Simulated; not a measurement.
# Sn3Rh3Er3, RPBE: a self-consistent calculation at fixed positions

Program: an electronic-structure code (development build), plane waves with its own PAW datasets. The cell matches entry 7222607 of the Crystallography Open Database, at 1.016 times its volume per atom.

## Input

Lengths are in Å, energies in eV and positions fractional. Keys for the starting density, mixing and convergence are left out.

```yaml
crystal:
  lattice:
    - [7.57171466, 0.0, 0.0]
    - [-3.78585733, 6.55729788, 0.0]
    - [0.0, 0.0, 3.74072657]
  atoms:
    - { symbol: Sn, position: [0.2642, 0.0, 0.5] }
    - { symbol: Sn, position: [0.7358, 0.7358, 0.5] }
    - { symbol: Sn, position: [0.0, 0.2642, 0.5] }
    - { symbol: Rh, position: [0.6667, 0.3333, 0.5] }
    - { symbol: Rh, position: [0.3333, 0.6667, 0.5] }
    - { symbol: Er, position: [0.59722, 0.0, 0.0] }
    - { symbol: Er, position: [0.40278, 0.40278, 0.0] }
    - { symbol: Er, position: [0.0, 0.59722, 0.0] }
    - { symbol: Rh, position: [0.0, 0.0, 0.0] }
kpoints:
  mp_grid: { grid: [3, 3, 5], shift: [0.0, 0.0, 0.5] }
magnetization:
  spin_polarized: false
scf:
  occupations: { method: fermi_dirac }
  lower_state_search: "off"
hamiltonian:
  pseudopotentials: { kind: paw }
  xc: rpbe
basis:
  ecutwfc: 420
```

## Result

- Free energy: -73629.3343 eV per cell, -8181.0371 eV per atom (its zero depends on the PAW datasets)
- Energy extrapolated to zero smearing: -73628.4905 eV per cell
- Valence electrons: 159
- k-points at the start of the run: 12
- Spin: not polarised

Electrons near each atom are the smooth valence density's integral over a sphere (radii in Å: Sn 1.40, Rh 1.40, Er 1.40). The spheres may overlap, only waves up to 11 Å⁻¹ are summed, and the values aren't ionic charges.

| Atom | Electrons |
|---|---|
| Sn 1 | 12.39 |
| Sn 2 | 12.39 |
| Sn 3 | 12.39 |
| Rh 4 | 16.30 |
| Rh 5 | 16.30 |
| Er 6 | 20.07 |
| Er 7 | 20.07 |
| Er 8 | 20.07 |
| Rh 9 | 16.41 |

Long-wave Fourier components of the smooth valence density, as its integral over the cell times exp(-iG·r), in electrons:

| h k l | d, Å | Re | Im |
|---|---|---|---|
| 0 1 0 | 6.557 | -2.59 | 0.00 |
| 1 0 0 | 6.557 | -2.59 | 0.00 |
| 1 -1 0 | 6.557 | -2.60 | 0.00 |
| 1 1 0 | 3.786 | 5.23 | 13.5 |
| 1 -2 0 | 3.786 | 5.23 | 13.5 |
| 2 -1 0 | 3.786 | 5.23 | -13.5 |
| 0 0 1 | 3.741 | 7.89 | 0.00 |
| 0 2 0 | 3.279 | 17.4 | 0.00 |
| 2 0 0 | 3.279 | 17.4 | 0.00 |
| 2 -2 0 | 3.279 | 17.4 | 0.00 |
| 0 1 1 | 3.249 | 6.07 | 0.00 |
| 0 1 -1 | 3.249 | 6.07 | 0.00 |
| 1 0 1 | 3.249 | 6.07 | 0.00 |
| 1 0 -1 | 3.249 | 6.07 | 0.00 |

This state isn't known to be the ground state.
